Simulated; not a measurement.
# ZrS, PBEsol: a self-consistent calculation at fixed positions

Program: an electronic-structure code (development build), plane waves with its own PAW datasets. The cell is strained, with displaced atoms. It was generated, and needn't be a real material.

## Input

Lengths are in Å, energies in eV and positions fractional. Keys for the starting density, mixing and convergence are left out.

```yaml
crystal:
  lattice:
    - [0.005161, 2.574474, 2.587845]
    - [2.567937, 0.010144, 2.582862]
    - [2.55045, 2.552004, 0.027631]
  atoms:
    - { symbol: Zr, position: [0.013481, 0.987367, 0.028973] }
    - { symbol: S, position: [0.49336, 0.483922, 0.496493] }
kpoints:
  mp_grid: { grid: [6, 6, 6], shift: [0.0, 0.5, 0.5] }
magnetization:
  spin_polarized: false
scf:
  occupations: { method: fermi_dirac }
  lower_state_search: "off"
hamiltonian:
  pseudopotentials: { kind: paw }
  xc: pbesol
basis:
  ecutwfc: 420
```

## Result

- Free energy: -5016.5067 eV per cell, -2508.2534 eV per atom (its zero depends on the PAW datasets)
- Energy extrapolated to zero smearing: -5016.4845 eV per cell
- Valence electrons: 18
- k-points at the start of the run: 108
- Spin: not polarised

Electrons near each atom are the smooth valence density's integral over a sphere (radii in Å: Zr 1.40, S 1.32). The spheres may overlap, only waves up to 11 Å⁻¹ are summed, and the values aren't ionic charges.

| Atom | Electrons |
|---|---|
| Zr 1 | 10.32 |
| S 2 | 5.76 |

Long-wave Fourier components of the smooth valence density, as its integral over the cell times exp(-iG·r), in electrons:

| h k l | d, Å | Re | Im |
|---|---|---|---|
| 1 1 1 | 2.975 | 3.22 | -1.58 |
| 1 0 0 | 2.967 | 3.26 | -0.62 |
| 0 1 0 | 2.959 | 3.27 | 0.20 |
| 0 0 1 | 2.932 | 3.15 | -1.13 |
| 1 1 0 | 2.571 | 6.74 | 0.24 |
| 1 0 1 | 2.558 | 6.51 | -1.15 |
| 0 1 1 | 2.557 | 6.64 | -0.26 |
| 2 1 1 | 1.825 | 2.94 | -0.56 |
| 1 2 1 | 1.821 | 3.01 | -0.13 |
| 1 -1 0 | 1.813 | 2.95 | -0.43 |
| 1 0 -1 | 1.805 | 2.94 | 0.25 |
| 1 1 2 | 1.804 | 2.77 | -0.78 |
| 0 1 -1 | 1.802 | 2.84 | 0.67 |
| 2 2 1 | 1.558 | 1.57 | -0.34 |

This state isn't known to be the ground state.
